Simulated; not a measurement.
# Au3In3La3, a composed functional: a self-consistent calculation at fixed positions

Program: an electronic-structure code (development build), plane waves with its own PAW datasets. The cell is strained, with displaced atoms. It was generated, and needn't be a real material.

## Input

Lengths are in Å, energies in eV and positions fractional. Keys for the starting density, mixing and convergence are left out.

```yaml
crystal:
  lattice:
    - [7.864681, 0.126247, -0.092329]
    - [-3.823008, 6.862745, 0.06396]
    - [-0.051559, 0.011475, 4.226719]
  atoms:
    - { symbol: Au, position: [0.010748, 0.017904, 0.506068] }
    - { symbol: In, position: [0.218176, 0.016862, 0.97238] }
    - { symbol: In, position: [0.750558, 0.775753, 0.025767] }
    - { symbol: In, position: [0.985326, 0.23297, 0.97897] }
    - { symbol: Au, position: [0.287479, 0.65092, 0.004927] }
    - { symbol: Au, position: [0.68304, 0.339242, 0.96117] }
    - { symbol: La, position: [0.591301, 0.045193, 0.480172] }
    - { symbol: La, position: [0.407075, 0.411552, 0.475519] }
    - { symbol: La, position: [0.024222, 0.584562, 0.486466] }
kpoints:
  mp_grid: { grid: [3, 3, 4], shift: [0.5, 0.0, 0.5] }
magnetization:
  spin_polarized: false
scf:
  occupations: { method: fermi_dirac }
  lower_state_search: "off"
hamiltonian:
  pseudopotentials: { kind: paw }
  xc:
    exchange: { pbe: { weight: 1.0, kappa: 0.496, mu: 0.2602 } }
    correlation: { pbe: { weight: 1.0, beta: 0.0819 } }
basis:
  ecutwfc: 420
```

## Result

- Free energy: -75197.9917 eV per cell, -8355.3324 eV per atom (its zero depends on the PAW datasets)
- Energy extrapolated to zero smearing: -75197.9230 eV per cell
- Valence electrons: 129
- k-points at the start of the run: 18
- Spin: not polarised

Electrons near each atom are the smooth valence density's integral over a sphere (radii in Å: Au 1.40, In 1.40, La 1.40). The spheres may overlap, only waves up to 11 Å⁻¹ are summed, and the values aren't ionic charges.

| Atom | Electrons |
|---|---|
| Au 1 | 18.02 |
| In 2 | 11.62 |
| In 3 | 11.45 |
| In 4 | 11.61 |
| Au 5 | 17.92 |
| Au 6 | 17.92 |
| La 7 | 8.21 |
| La 8 | 8.19 |
| La 9 | 8.27 |

Long-wave Fourier components of the smooth valence density, as its integral over the cell times exp(-iG·r), in electrons:

| h k l | d, Å | Re | Im |
|---|---|---|---|
| 1 0 0 | 6.931 | 13.9 | -2.30 |
| 0 1 0 | 6.923 | 5.84 | -6.48 |
| 1 -1 0 | 6.744 | 3.58 | 1.32 |
| 0 0 1 | 4.226 | 24.2 | 2.76 |
| 1 1 0 | 4.037 | 29.1 | -2.39 |
| 2 -1 0 | 3.930 | 23.9 | 8.66 |
| 1 -2 0 | 3.926 | 32.5 | -5.49 |
| 1 0 -1 | 3.638 | -7.39 | 0.02 |
| 1 -1 -1 | 3.619 | -17.3 | 2.54 |
| 0 1 1 | 3.616 | -7.97 | 2.79 |
| 0 1 -1 | 3.598 | -18.9 | 1.05 |
| 1 0 1 | 3.579 | -8.84 | 3.02 |
| 1 -1 1 | 3.544 | -10.1 | -0.88 |
| 2 0 0 | 3.466 | -6.80 | -8.83 |

This state isn't known to be the ground state.
